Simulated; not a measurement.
# Mg2H4, PBE: a self-consistent calculation at fixed positions

Program: an electronic-structure code (development build), plane waves with its own PAW datasets. The cell is strained, with displaced atoms. It was generated, and needn't be a real material.

## Input

Lengths are in Å, energies in eV and positions fractional. Keys for the starting density, mixing and convergence are left out.

```yaml
crystal:
  lattice:
    - [4.595375, -0.002177, 0.003064]
    - [-0.002177, 4.599225, 0.00336]
    - [0.002029, 0.002225, 3.044001]
  atoms:
    - { symbol: Mg, position: [0.009211, 0.000847, 0.000896] }
    - { symbol: Mg, position: [0.506686, 0.512301, 0.506026] }
    - { symbol: H, position: [0.302159, 0.302175, 0.013202] }
    - { symbol: H, position: [0.202073, 0.800493, 0.50252] }
    - { symbol: H, position: [0.70081, 0.694913, 0.001479] }
    - { symbol: H, position: [0.808534, 0.193171, 0.51742] }
kpoints:
  mp_grid: { grid: [4, 4, 6], shift: [0.0, 0.5, 0.0] }
magnetization:
  spin_polarized: false
scf:
  occupations: { method: gaussian, width: 0.0436 }
  lower_state_search: "off"
hamiltonian:
  pseudopotentials: { kind: paw }
  xc: pbe
basis:
  ecutwfc: 420
```

## Result

- Free energy: -3912.1466 eV per cell, -652.0244 eV per atom (its zero depends on the PAW datasets)
- Energy extrapolated to zero smearing: -3912.1466 eV per cell
- Valence electrons: 24
- k-points at the start of the run: 48
- Spin: not polarised

Electrons near each atom are the smooth valence density's integral over a sphere (radii in Å: Mg 1.40, H 0.66). The spheres may overlap, only waves up to 11 Å⁻¹ are summed, and the values aren't ionic charges.

| Atom | Electrons |
|---|---|
| Mg 1 | 9.00 |
| Mg 2 | 8.99 |
| H 3 | 0.68 |
| H 4 | 0.69 |
| H 5 | 0.69 |
| H 6 | 0.68 |

Long-wave Fourier components of the smooth valence density, as its integral over the cell times exp(-iG·r), in electrons:

| h k l | d, Å | Re | Im |
|---|---|---|---|
| 0 1 0 | 4.599 | 0.03 | 0.58 |
| 1 0 0 | 4.595 | 0.02 | -0.15 |
| 1 -1 0 | 3.252 | 14.9 | -0.08 |
| 1 1 0 | 3.249 | 14.9 | -1.36 |
| 0 0 1 | 3.044 | 0.01 | 0.26 |
| 0 1 1 | 2.540 | 12.1 | -0.79 |
| 1 0 1 | 2.539 | 12.0 | -0.85 |
| 0 1 -1 | 2.537 | 12.1 | -0.33 |
| 1 0 -1 | 2.536 | 12.3 | -0.39 |
| 0 2 0 | 2.300 | 10.6 | -1.10 |
| 2 0 0 | 2.298 | 10.5 | -1.17 |
| 1 1 1 | 2.224 | -2.04 | 0.67 |
| 1 -1 -1 | 2.223 | 2.17 | -0.70 |
| 1 -1 1 | 2.222 | 2.07 | -0.52 |

This state isn't known to be the ground state.
